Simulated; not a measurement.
# Be10C20, revPBE: a self-consistent calculation at fixed positions

Program: an electronic-structure code (development build), plane waves with its own PAW datasets. The cell is a slab in vacuum. It was generated, and needn't be a real material.

## Input

Lengths are in Å, energies in eV and positions fractional. Keys for the starting density, mixing and convergence are left out.

```yaml
crystal:
  lattice:
    - [3.539381, 0.0, 0.0]
    - [-0.080978, -5.116977, 0.0]
    - [0.0, 0.0, 20.915589]
  atoms:
    - { symbol: Be, position: [0.332478, 0.678565, 0.024862] }
    - { symbol: Be, position: [0.112234, 0.573331, 0.128643] }
    - { symbol: Be, position: [0.853872, 0.468087, 0.23255] }
    - { symbol: Be, position: [0.629621, 0.360543, 0.338218] }
    - { symbol: Be, position: [0.410971, 0.260196, 0.442414] }
    - { symbol: Be, position: [0.574573, 0.285779, 0.013423] }
    - { symbol: Be, position: [0.360162, 0.188988, 0.117282] }
    - { symbol: Be, position: [0.102071, 0.083529, 0.222797] }
    - { symbol: Be, position: [0.880166, 0.962558, 0.32705] }
    - { symbol: Be, position: [0.646534, 0.862763, 0.429372] }
    - { symbol: C, position: [0.077349, 0.875257, 0.075896] }
    - { symbol: C, position: [0.84008, 0.777352, 0.182751] }
    - { symbol: C, position: [0.61002, 0.678203, 0.289408] }
    - { symbol: C, position: [0.373759, 0.562518, 0.394284] }
    - { symbol: C, position: [0.136034, 0.466617, 0.496371] }
    - { symbol: C, position: [0.616569, 0.977077, 0.055275] }
    - { symbol: C, position: [0.380661, 0.867225, 0.162189] }
    - { symbol: C, position: [0.153889, 0.753997, 0.264708] }
    - { symbol: C, position: [0.909586, 0.655357, 0.371048] }
    - { symbol: C, position: [0.68062, 0.544187, 0.473889] }
    - { symbol: C, position: [0.611525, 0.517901, 0.092609] }
    - { symbol: C, position: [0.355062, 0.398583, 0.19752] }
    - { symbol: C, position: [0.128125, 0.299394, 0.298707] }
    - { symbol: C, position: [0.898764, 0.194839, 0.404598] }
    - { symbol: C, position: [0.660202, 0.081615, 0.511069] }
    - { symbol: C, position: [0.082679, 0.333565, 0.048743] }
    - { symbol: C, position: [0.856758, 0.242861, 0.15335] }
    - { symbol: C, position: [0.621051, 0.128546, 0.25952] }
    - { symbol: C, position: [0.391595, 0.025724, 0.363963] }
    - { symbol: C, position: [0.141067, 0.91068, 0.469264] }
kpoints:
  mp_grid: { grid: [5, 4, 1], shift: [0.0, 0.5, 0.0] }
magnetization:
  spin_polarized: false
scf:
  occupations: { method: cold, width: 0.0713 }
  lower_state_search: "off"
hamiltonian:
  pseudopotentials: { kind: paw }
  xc: revpbe
basis:
  ecutwfc: 420
```

## Result

- Free energy: -5901.8619 eV per cell, -196.7287 eV per atom (its zero depends on the PAW datasets)
- Energy extrapolated to zero smearing: -5901.8605 eV per cell
- Valence electrons: 100
- k-points at the start of the run: 10
- Spin: not polarised

Electrons near each atom are the smooth valence density's integral over a sphere (radii in Å: Be 1.31, C 1.06). The spheres may overlap, only waves up to 11 Å⁻¹ are summed, and the values aren't ionic charges.

| Atom | Electrons |
|---|---|
| Be 1 | 2.60 |
| Be 2 | 3.54 |
| Be 3 | 3.54 |
| Be 4 | 3.49 |
| Be 5 | 3.49 |
| Be 6 | 2.42 |
| Be 7 | 3.38 |
| Be 8 | 3.50 |
| Be 9 | 3.49 |
| Be 10 | 3.45 |
| C 11 | 3.66 |
| C 12 | 3.66 |
| C 13 | 3.70 |
| C 14 | 3.69 |
| C 15 | 3.38 |
| C 16 | 3.65 |
| C 17 | 3.64 |
| C 18 | 3.65 |
| C 19 | 3.68 |
| C 20 | 3.56 |
| C 21 | 3.60 |
| C 22 | 3.65 |
| C 23 | 3.61 |
| C 24 | 3.60 |
| C 25 | 3.19 |
| C 26 | 3.58 |
| C 27 | 3.61 |
| C 28 | 3.62 |
| C 29 | 3.62 |
| C 30 | 3.34 |

Long-wave Fourier components of the smooth valence density, as its integral over the cell times exp(-iG·r), in electrons:

| h k l | d, Å | Re | Im |
|---|---|---|---|
| 0 0 1 | 20.916 | -6.95 | -59.6 |
| 0 0 2 | 10.458 | 4.21 | -1.04 |
| 0 0 3 | 6.972 | -6.32 | -17.1 |
| 0 0 4 | 5.229 | 3.55 | -2.12 |
| 0 1 0 | 5.117 | -0.81 | -0.52 |
| 0 1 1 | 4.970 | 2.37 | 0.46 |
| 0 1 -1 | 4.970 | 0.13 | -0.59 |
| 0 1 2 | 4.596 | -0.56 | -3.25 |
| 0 1 -2 | 4.596 | 0.24 | -0.79 |
| 0 0 5 | 4.183 | -5.45 | -8.16 |
| 0 1 3 | 4.125 | 1.21 | 0.06 |
| 0 1 -3 | 4.125 | 0.17 | -0.69 |
| 0 1 4 | 3.657 | -0.97 | -3.20 |
| 0 1 -4 | 3.657 | 0.65 | 0.00 |

This state isn't known to be the ground state.
